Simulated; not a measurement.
# H8Cl2N4Zn, r2SCAN: a self-consistent calculation at fixed positions

Program: an electronic-structure code (development build), plane waves with its own PAW datasets. The cell is strained, with displaced atoms. It was generated, and needn't be a real material.

## Input

Lengths are in Å, energies in eV and positions fractional. Keys for the starting density, mixing and convergence are left out.

```yaml
crystal:
  lattice:
    - [4.557675, 4.043213, -0.009958]
    - [4.532713, -4.014878, 0.010582]
    - [1.117852, 0.013805, -3.910431]
  atoms:
    - { symbol: H, position: [0.336264, 0.990068, 0.464763] }
    - { symbol: H, position: [0.988398, 0.676039, 0.560007] }
    - { symbol: H, position: [0.670471, 0.985296, 0.55722] }
    - { symbol: H, position: [0.98177, 0.313971, 0.463905] }
    - { symbol: Cl, position: [0.284309, 0.292148, 0.987777] }
    - { symbol: Cl, position: [0.719483, 0.740868, 0.010992] }
    - { symbol: "N", position: [0.235199, 0.869318, 0.604201] }
    - { symbol: "N", position: [0.135221, 0.759189, 0.355388] }
    - { symbol: "N", position: [0.77651, 0.131204, 0.37563] }
    - { symbol: "N", position: [0.857532, 0.229988, 0.625974] }
    - { symbol: H, position: [0.363934, 0.736353, 0.676229] }
    - { symbol: H, position: [0.262679, 0.602055, 0.343799] }
    - { symbol: H, position: [0.61812, 0.253958, 0.344333] }
    - { symbol: H, position: [0.738037, 0.383251, 0.672854] }
    - { symbol: Zn, position: [0.996457, 0.023219, 0.005626] }
kpoints:
  mp_grid: { grid: [3, 3, 5], shift: [0.5, 0.5, 0.5] }
magnetization:
  spin_polarized: false
scf:
  occupations: { method: gaussian, width: 0.0871 }
  lower_state_search: "off"
hamiltonian:
  pseudopotentials: { kind: paw }
  xc: r2scan
basis:
  ecutwfc: 500
```

## Result

- Free energy: -7163.5741 eV per cell, -477.5716 eV per atom (its zero depends on the PAW datasets)
- Energy extrapolated to zero smearing: -7163.5741 eV per cell
- Valence electrons: 54
- k-points at the start of the run: 23
- Spin: not polarised

Electrons near each atom are the smooth valence density's integral over a sphere (radii in Å: H 0.66, Cl 1.28, N 1.02, Zn 1.40). The spheres may overlap, only waves up to 11 Å⁻¹ are summed, and the values aren't ionic charges.

| Atom | Electrons |
|---|---|
| H 1 | 0.98 |
| H 2 | 0.73 |
| H 3 | 0.71 |
| H 4 | 1.00 |
| Cl 5 | 6.24 |
| Cl 6 | 6.24 |
| N 7 | 5.29 |
| N 8 | 5.09 |
| N 9 | 5.26 |
| N 10 | 5.42 |
| H 11 | 0.84 |
| H 12 | 0.74 |
| H 13 | 0.74 |
| H 14 | 0.78 |
| Zn 15 | 11.61 |

Long-wave Fourier components of the smooth valence density, as its integral over the cell times exp(-iG·r), in electrons:

| h k l | d, Å | Re | Im |
|---|---|---|---|
| 1 0 0 | 5.938 | 14.8 | 0.42 |
| 0 1 0 | 5.911 | 15.3 | -1.23 |
| 1 1 0 | 4.370 | 14.5 | 0.04 |
| 1 -1 0 | 4.029 | 5.36 | 2.77 |
| 0 0 1 | 3.910 | 4.14 | -0.67 |
| 1 0 1 | 3.596 | 4.06 | -0.56 |
| 0 1 1 | 3.575 | 5.06 | -1.52 |
| 1 1 1 | 3.418 | -0.39 | -0.56 |
| 0 1 -1 | 3.018 | 1.59 | -0.64 |
| 1 0 -1 | 3.013 | 2.86 | 0.84 |
| 2 0 0 | 2.969 | -6.26 | 1.20 |
| 0 2 0 | 2.955 | -6.00 | -1.38 |
| 1 -1 1 | 2.813 | 21.9 | 1.68 |
| 1 -1 -1 | 2.799 | 21.7 | 1.86 |

This state isn't known to be the ground state.
